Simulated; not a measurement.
# Sc4Cu4, r2SCAN: a self-consistent calculation at fixed positions

Program: an electronic-structure code (development build), plane waves with its own PAW datasets. The cell is strained, with displaced atoms. It was generated, and needn't be a real material.

## Input

Lengths are in Å, energies in eV and positions fractional. Keys for the starting density, mixing and convergence are left out.

```yaml
crystal:
  lattice:
    - [3.199474, -0.065254, -3.20752]
    - [-0.025727, 6.472165, 0.104782]
    - [3.222771, 0.039528, 3.230817]
  atoms:
    - { symbol: Sc, position: [0.016956, 0.253147, 0.506593] }
    - { symbol: Sc, position: [0.003323, 0.757205, 0.493879] }
    - { symbol: Sc, position: [0.496559, 0.252046, 0.995747] }
    - { symbol: Sc, position: [0.505959, 0.749796, 0.992734] }
    - { symbol: Cu, position: [0.995753, 0.024568, 0.991852] }
    - { symbol: Cu, position: [0.012593, 0.499654, 0.993171] }
    - { symbol: Cu, position: [0.485179, 0.991945, 0.49461] }
    - { symbol: Cu, position: [0.499305, 0.504213, 0.499776] }
kpoints:
  mp_grid: { grid: [4, 3, 4], shift: [0.5, 0.5, 0.5] }
magnetization:
  spin_polarized: false
scf:
  occupations: { method: fermi_dirac, width: 0.0152 }
  lower_state_search: "off"
hamiltonian:
  pseudopotentials: { kind: paw }
  xc: r2scan
basis:
  ecutwfc: 500
```

## Result

- Free energy: -35089.5088 eV per cell, -4386.1886 eV per atom (its zero depends on the PAW datasets)
- Energy extrapolated to zero smearing: -35089.5057 eV per cell
- Valence electrons: 120
- k-points at the start of the run: 24
- Spin: not polarised

Electrons near each atom are the smooth valence density's integral over a sphere (radii in Å: Sc 1.40, Cu 1.40). The spheres may overlap, only waves up to 11 Å⁻¹ are summed, and the values aren't ionic charges.

| Atom | Electrons |
|---|---|
| Sc 1 | 9.58 |
| Sc 2 | 9.53 |
| Sc 3 | 9.57 |
| Sc 4 | 9.53 |
| Cu 5 | 18.65 |
| Cu 6 | 18.62 |
| Cu 7 | 18.63 |
| Cu 8 | 18.63 |

Long-wave Fourier components of the smooth valence density, as its integral over the cell times exp(-iG·r), in electrons:

| h k l | d, Å | Re | Im |
|---|---|---|---|
| 0 1 0 | 6.469 | -0.12 | -1.43 |
| 0 0 1 | 4.563 | -0.02 | 1.63 |
| 1 0 0 | 4.529 | -0.02 | -3.46 |
| 1 -1 0 | 3.761 | 1.18 | 3.97 |
| 0 1 1 | 3.759 | 0.14 | -4.14 |
| 0 1 -1 | 3.699 | -1.07 | -3.29 |
| 1 1 0 | 3.661 | -0.69 | -3.38 |
| 0 2 0 | 3.235 | 32.9 | -2.78 |
| 1 0 -1 | 3.218 | 33.6 | 0.15 |
| 1 0 1 | 3.211 | 33.6 | 3.13 |
| 1 -1 -1 | 2.919 | 0.36 | 3.34 |
| 1 -1 1 | 2.886 | -1.24 | 4.54 |
| 1 1 1 | 2.867 | 0.42 | 2.15 |
| 1 1 -1 | 2.845 | -0.71 | 1.11 |

This state isn't known to be the ground state.
